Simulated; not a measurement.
# RbF3Pb, BLYP: a self-consistent calculation at fixed positions

Program: an electronic-structure code (development build), plane waves with its own PAW datasets. The cell is a known structure type with other elements put in, then strained and with its atoms displaced. It was generated, and needn't be a real material.

## Input

Lengths are in Å, energies in eV and positions fractional. Keys for the starting density, mixing and convergence are left out.

```yaml
crystal:
  lattice:
    - [4.726325, -0.019199, 0.031106]
    - [-0.019199, 4.688579, -0.042124]
    - [0.031106, -0.042124, 4.663292]
  atoms:
    - { symbol: Rb, position: [0.500301, 0.513438, 0.490475] }
    - { symbol: F, position: [0.519107, 0.97118, 0.98914] }
    - { symbol: F, position: [0.00951, 0.495768, 0.961049] }
    - { symbol: F, position: [0.03429, 0.012283, 0.48895] }
    - { symbol: Pb, position: [0.976795, 0.997073, 0.9915] }
kpoints:
  mp_grid: { grid: [4, 4, 4], shift: [0.0, 0.0, 0.5] }
magnetization:
  spin_polarized: false
scf:
  occupations: { method: fermi_dirac }
  lower_state_search: "off"
hamiltonian:
  pseudopotentials: { kind: paw }
  xc: blyp
basis:
  ecutwfc: 420
```

## Result

- Free energy: -17650.8310 eV per cell, -3530.1662 eV per atom (its zero depends on the PAW datasets)
- Energy extrapolated to zero smearing: -17650.8310 eV per cell
- Valence electrons: 44
- k-points at the start of the run: 32
- Spin: not polarised

Electrons near each atom are the smooth valence density's integral over a sphere (radii in Å: Rb 1.40, F 0.96, Pb 1.40). The spheres may overlap, only waves up to 11 Å⁻¹ are summed, and the values aren't ionic charges.

| Atom | Electrons |
|---|---|
| Rb 1 | 7.42 |
| F 2 | 6.70 |
| F 3 | 6.69 |
| F 4 | 6.69 |
| Pb 5 | 11.96 |

Long-wave Fourier components of the smooth valence density, as the integral over the cell of the density times exp(-iG·r), in electrons:

| h k l | d, Å | Re | Im |
|---|---|---|---|
| 1 0 0 | 4.726 | 10.4 | 0.46 |
| 0 1 0 | 4.688 | 10.5 | 1.21 |
| 0 0 1 | 4.662 | 10.4 | 1.75 |
| 1 -1 0 | 3.342 | 7.29 | 2.85 |
| 1 0 1 | 3.341 | 6.94 | 4.11 |
| 0 1 -1 | 3.336 | 7.23 | 1.83 |
| 1 1 0 | 3.315 | 6.70 | -0.95 |
| 1 0 -1 | 3.297 | 7.04 | 1.42 |
| 0 1 1 | 3.276 | 6.97 | 0.38 |
| 1 -1 1 | 2.745 | -12.5 | 1.43 |
| 1 1 -1 | 2.706 | -12.0 | 4.57 |
| 1 1 1 | 2.697 | -12.4 | 0.90 |
| 1 -1 -1 | 2.688 | -11.7 | 5.03 |
| 2 0 0 | 2.363 | 21.8 | -2.04 |

This state isn't known to be the ground state.
